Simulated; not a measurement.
# Pd4Lu4Sn2, a composed functional: a self-consistent calculation at fixed positions

Program: an electronic-structure code (development build), plane waves with its own PAW datasets. The cell is disordered. It was generated, and needn't be a real material.

## Input

Lengths are in Å, energies in eV and positions fractional. Keys for the starting density, mixing and convergence are left out.

```yaml
crystal:
  lattice:
    - [5.586868, -0.36886, -0.034664]
    - [1.121928, 6.45086, 1.026231]
    - [-0.686051, -0.457236, 5.616389]
  atoms:
    - { symbol: Pd, position: [0.758713, 0.784604, 0.169683] }
    - { symbol: Pd, position: [0.43468, 0.50253, 0.493129] }
    - { symbol: Pd, position: [0.801748, 0.274398, 0.831815] }
    - { symbol: Pd, position: [0.888936, 0.495518, 0.48039] }
    - { symbol: Lu, position: [0.487598, 0.845466, 0.725619] }
    - { symbol: Lu, position: [0.128874, 0.508655, 0.07288] }
    - { symbol: Lu, position: [0.216864, 0.947523, 0.185694] }
    - { symbol: Lu, position: [0.673279, 0.145214, 0.373847] }
    - { symbol: Sn, position: [0.988703, 0.80627, 0.695266] }
    - { symbol: Sn, position: [0.352735, 0.241569, 0.799103] }
kpoints:
  mp_grid: { grid: [3, 3, 3], shift: [0.0, 0.5, 0.5] }
magnetization:
  spin_polarized: false
scf:
  occupations: { method: fermi_dirac, width: 0.0869 }
  lower_state_search: "off"
hamiltonian:
  pseudopotentials: { kind: paw }
  xc: { exchange: r2scan, correlation: pbesol }
basis:
  ecutwfc: 500
```

## Result

- Free energy: -99095.2531 eV per cell, -9909.5253 eV per atom (its zero depends on the PAW datasets)
- Energy extrapolated to zero smearing: -99095.1758 eV per cell
- Valence electrons: 200
- k-points at the start of the run: 14
- Spin: not polarised

Electrons near each atom are the smooth valence density's integral over a sphere (radii in Å: Pd 1.40, Lu 1.40, Sn 1.40). The spheres may overlap, only waves up to 11 Å⁻¹ are summed, and the values aren't ionic charges.

| Atom | Electrons |
|---|---|
| Pd 1 | 17.47 |
| Pd 2 | 17.54 |
| Pd 3 | 17.45 |
| Pd 4 | 17.59 |
| Lu 5 | 23.17 |
| Lu 6 | 23.08 |
| Lu 7 | 22.92 |
| Lu 8 | 23.00 |
| Sn 9 | 12.59 |
| Sn 10 | 12.64 |

Long-wave Fourier components of the smooth valence density, as its integral over the cell times exp(-iG·r), in electrons:

| h k l | d, Å | Re | Im |
|---|---|---|---|
| 0 1 0 | 6.577 | -1.24 | 8.25 |
| 0 0 1 | 5.622 | -6.86 | -4.19 |
| 1 0 0 | 5.523 | -4.25 | 6.42 |
| 1 1 0 | 4.483 | -9.00 | 8.16 |
| 0 1 1 | 4.424 | 11.3 | 1.36 |
| 1 0 -1 | 4.219 | 24.8 | -8.87 |
| 0 1 -1 | 4.137 | 2.95 | 10.1 |
| 1 -1 0 | 4.015 | -35.1 | -1.11 |
| 1 0 1 | 3.710 | 20.6 | -40.6 |
| 1 1 -1 | 3.607 | -31.2 | -0.84 |
| 1 -1 -1 | 3.497 | 11.2 | 7.25 |
| 1 1 1 | 3.410 | -3.13 | -3.37 |
| 0 2 0 | 3.288 | 7.42 | 22.7 |
| 1 -1 1 | 3.078 | -9.59 | 3.38 |

This state isn't known to be the ground state.
